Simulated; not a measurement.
# Pt4Si4Tm2, a composed functional: a self-consistent calculation at fixed positions

Program: an electronic-structure code (development build), plane waves with its own PAW datasets. The cell is strained, with displaced atoms. It was generated, and needn't be a real material.

## Input

Lengths are in Å, energies in eV and positions fractional. Keys for the starting density, mixing and convergence are left out.

```yaml
crystal:
  lattice:
    - [-2.108969, 6.327185, 5.047388]
    - [4.218361, -0.000123, 0.000331]
    - [2.108723, 2.109347, -5.047849]
  atoms:
    - { symbol: Pt, position: [0.339204, 0.243115, 0.825562] }
    - { symbol: Pt, position: [0.872598, 0.20273, 0.377736] }
    - { symbol: Pt, position: [0.163581, 0.74132, 0.585447] }
    - { symbol: Pt, position: [0.606898, 0.817619, 0.077269] }
    - { symbol: Si, position: [0.210634, 0.435752, 0.460841] }
    - { symbol: Si, position: [0.682677, 0.383777, 0.877322] }
    - { symbol: Si, position: [0.304214, 0.608995, 0.060354] }
    - { symbol: Si, position: [0.803605, 0.687664, 0.539663] }
    - { symbol: Tm, position: [0.9694, 0.048612, 0.030605] }
    - { symbol: Tm, position: [0.486507, 0.021883, 0.49497] }
kpoints:
  mp_grid: { grid: [3, 5, 4], shift: [0.5, 0.5, 0.0] }
magnetization:
  spin_polarized: false
scf:
  occupations: { method: methfessel_paxton, width: 0.0352 }
  lower_state_search: "off"
hamiltonian:
  pseudopotentials: { kind: paw }
  xc:
    exchange: { pbe: { weight: 1.0, kappa: 1.104, mu: 0.2289 } }
    correlation: { pbe: { weight: 1.0, beta: 0.0602 } }
basis:
  ecutwfc: 420
```

## Result

- Free energy: -78630.5553 eV per cell, -7863.0555 eV per atom (its zero depends on the PAW datasets)
- Energy extrapolated to zero smearing: -78630.5565 eV per cell
- Valence electrons: 134
- k-points at the start of the run: 31
- Spin: not polarised

Electrons near each atom are the smooth valence density's integral over a sphere (radii in Å: Pt 1.40, Si 1.40, Tm 1.40). The spheres may overlap, only waves up to 11 Å⁻¹ are summed, and the values aren't ionic charges.

| Atom | Electrons |
|---|---|
| Pt 1 | 17.49 |
| Pt 2 | 17.26 |
| Pt 3 | 17.61 |
| Pt 4 | 17.17 |
| Si 5 | 5.87 |
| Si 6 | 3.66 |
| Si 7 | 3.62 |
| Si 8 | 4.06 |
| Tm 9 | 20.91 |
| Tm 10 | 20.92 |

Long-wave Fourier components of the smooth valence density, as its integral over the cell times exp(-iG·r), in electrons:

| h k l | d, Å | Re | Im |
|---|---|---|---|
| 1 0 0 | 7.784 | -2.58 | -3.92 |
| 0 0 1 | 5.262 | -4.78 | 0.08 |
| 1 0 -1 | 5.048 | -19.0 | 18.9 |
| 0 1 0 | 3.893 | 38.8 | -7.55 |
| 1 0 1 | 3.892 | 32.1 | 2.24 |
| 1 -1 -1 | 3.892 | 24.7 | 12.8 |
| 2 0 0 | 3.892 | 19.0 | 10.4 |
| 1 -1 0 | 3.709 | -5.06 | 15.6 |
| 0 1 1 | 3.709 | 3.28 | -10.1 |
| 2 0 -1 | 3.642 | 4.01 | 11.0 |
| 1 1 0 | 3.291 | -0.29 | 1.93 |
| 2 -1 -1 | 3.291 | -1.73 | -6.28 |
| 2 -1 0 | 2.983 | -7.04 | 13.1 |
| 1 1 1 | 2.983 | -6.44 | -15.2 |

This state isn't known to be the ground state.
